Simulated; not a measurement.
# Ge4Rh4Lu4, PBE: a self-consistent calculation at fixed positions

Program: an electronic-structure code (development build), plane waves with its own PAW datasets. The cell is strained, with displaced atoms. It was generated, and needn't be a real material.

## Input

Lengths are in Å, energies in eV and positions fractional. Keys for the starting density, mixing and convergence are left out.

```yaml
crystal:
  lattice:
    - [6.496571, 0.051207, 0.058693]
    - [0.03205, 4.355513, 0.007125]
    - [0.065289, 0.012664, 7.565338]
  atoms:
    - { symbol: Ge, position: [0.790605, 0.259324, 0.60668] }
    - { symbol: Ge, position: [0.721045, 0.749225, 0.109534] }
    - { symbol: Ge, position: [0.282186, 0.255965, 0.890552] }
    - { symbol: Ge, position: [0.209348, 0.758905, 0.388879] }
    - { symbol: Rh, position: [0.156592, 0.248223, 0.561252] }
    - { symbol: Rh, position: [0.349772, 0.749967, 0.065533] }
    - { symbol: Rh, position: [0.643815, 0.260785, 0.940573] }
    - { symbol: Rh, position: [0.843161, 0.749138, 0.429894] }
    - { symbol: Lu, position: [0.514007, 0.246834, 0.303218] }
    - { symbol: Lu, position: [0.992064, 0.750106, 0.807553] }
    - { symbol: Lu, position: [0.003129, 0.245638, 0.18918] }
    - { symbol: Lu, position: [0.489198, 0.758028, 0.695742] }
kpoints:
  mp_grid: { grid: [3, 4, 3], shift: [0.0, 0.5, 0.5] }
magnetization:
  spin_polarized: false
scf:
  occupations: { method: fermi_dirac }
  lower_state_search: "off"
hamiltonian:
  pseudopotentials: { kind: paw }
  xc: pbe
basis:
  ecutwfc: 420
```

## Result

- Free energy: -101732.2490 eV per cell, -8477.6874 eV per atom (its zero depends on the PAW datasets)
- Energy extrapolated to zero smearing: -101732.1685 eV per cell
- Valence electrons: 224
- k-points at the start of the run: 18
- Spin: not polarised

Electrons near each atom are the smooth valence density's integral over a sphere (radii in Å: Ge 1.40, Rh 1.40, Lu 1.40). The spheres may overlap, only waves up to 11 Å⁻¹ are summed, and the values aren't ionic charges.

| Atom | Electrons |
|---|---|
| Ge 1 | 13.28 |
| Ge 2 | 13.32 |
| Ge 3 | 13.31 |
| Ge 4 | 13.31 |
| Rh 5 | 16.44 |
| Rh 6 | 16.43 |
| Rh 7 | 16.44 |
| Rh 8 | 16.47 |
| Lu 9 | 22.93 |
| Lu 10 | 22.91 |
| Lu 11 | 22.93 |
| Lu 12 | 22.91 |

Long-wave Fourier components of the smooth valence density, as the integral over the cell of the density times exp(-iG·r), in electrons:

| h k l | d, Å | Re | Im |
|---|---|---|---|
| 0 0 1 | 7.564 | 1.69 | -1.53 |
| 1 0 0 | 6.495 | 0.15 | 0.83 |
| 1 0 1 | 4.971 | -6.12 | -0.32 |
| 1 0 -1 | 4.886 | -11.7 | 0.35 |
| 0 1 0 | 4.355 | 0.65 | 0.01 |
| 0 0 2 | 3.782 | -15.1 | -0.40 |
| 0 1 1 | 3.779 | -26.5 | -1.33 |
| 0 1 -1 | 3.769 | 23.5 | 1.01 |
| 1 1 0 | 3.643 | 0.25 | -1.16 |
| 1 -1 0 | 3.592 | -0.57 | -2.27 |
| 1 1 1 | 3.298 | 4.67 | -0.62 |
| 1 0 2 | 3.294 | 9.85 | -0.60 |
| 1 1 -1 | 3.266 | 2.61 | 3.13 |
| 1 -1 1 | 3.254 | -2.23 | 0.26 |

This state isn't known to be the ground state.
